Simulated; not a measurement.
# K2Sn2As2, RPBE: a self-consistent calculation at fixed positions

Program: an electronic-structure code (development build), plane waves with its own PAW datasets. The cell is strained, with displaced atoms. It was generated, and needn't be a real material.

## Input

Lengths are in Å, energies in eV and positions fractional. Keys for the starting density, mixing and convergence are left out.

```yaml
crystal:
  lattice:
    - [4.128409, 0.012864, -0.025295]
    - [-2.053064, 3.606883, -0.005873]
    - [-0.079031, -0.066815, 12.969124]
  atoms:
    - { symbol: K, position: [0.338191, 0.655328, 0.022152] }
    - { symbol: K, position: [0.64369, 0.290602, 0.511483] }
    - { symbol: Sn, position: [0.015486, 0.036959, 0.290265] }
    - { symbol: Sn, position: [0.955161, 0.97907, 0.777221] }
    - { symbol: As, position: [0.338495, 0.62237, 0.661202] }
    - { symbol: As, position: [0.706252, 0.355768, 0.184931] }
kpoints:
  mp_grid: { grid: [5, 5, 2], shift: [0.5, 0.0, 0.0] }
magnetization:
  spin_polarized: false
scf:
  occupations: { method: fermi_dirac }
  lower_state_search: "off"
hamiltonian:
  pseudopotentials: { kind: paw }
  xc: rpbe
basis:
  ecutwfc: 420
```

## Result

- Free energy: -24875.6309 eV per cell, -4145.9385 eV per atom (its zero depends on the PAW datasets)
- Energy extrapolated to zero smearing: -24875.6300 eV per cell
- Valence electrons: 76
- k-points at the start of the run: 26
- Spin: not polarised

Electrons near each atom are the smooth valence density's integral over a sphere (radii in Å: K 1.40, Sn 1.40, As 1.40). The spheres may overlap, only waves up to 11 Å⁻¹ are summed, and the values aren't ionic charges.

| Atom | Electrons |
|---|---|
| K 1 | 7.86 |
| K 2 | 7.89 |
| Sn 3 | 12.20 |
| Sn 4 | 12.13 |
| As 5 | 14.03 |
| As 6 | 14.07 |

Long-wave Fourier components of the smooth valence density, as the integral over the cell of the density times exp(-iG·r), in electrons:

| h k l | d, Å | Re | Im |
|---|---|---|---|
| 0 0 1 | 12.968 | -3.10 | -1.34 |
| 0 0 2 | 6.484 | -22.6 | -15.5 |
| 0 0 3 | 4.323 | 2.25 | 2.59 |
| 0 1 0 | 3.613 | -1.32 | -2.80 |
| 1 0 0 | 3.594 | 2.71 | 2.54 |
| 1 -1 0 | 3.575 | 3.65 | 5.14 |
| 0 1 -1 | 3.490 | 15.8 | 3.21 |
| 1 0 -1 | 3.477 | -11.8 | 2.85 |
| 0 1 1 | 3.471 | -17.6 | 3.52 |
| 1 -1 -1 | 3.451 | 15.4 | -3.90 |
| 1 0 1 | 3.450 | 15.0 | -1.52 |
| 1 -1 1 | 3.442 | -17.4 | 4.49 |
| 0 0 4 | 3.242 | 13.5 | 1.64 |
| 0 1 -2 | 3.170 | -13.2 | -17.2 |

This state isn't known to be the ground state.
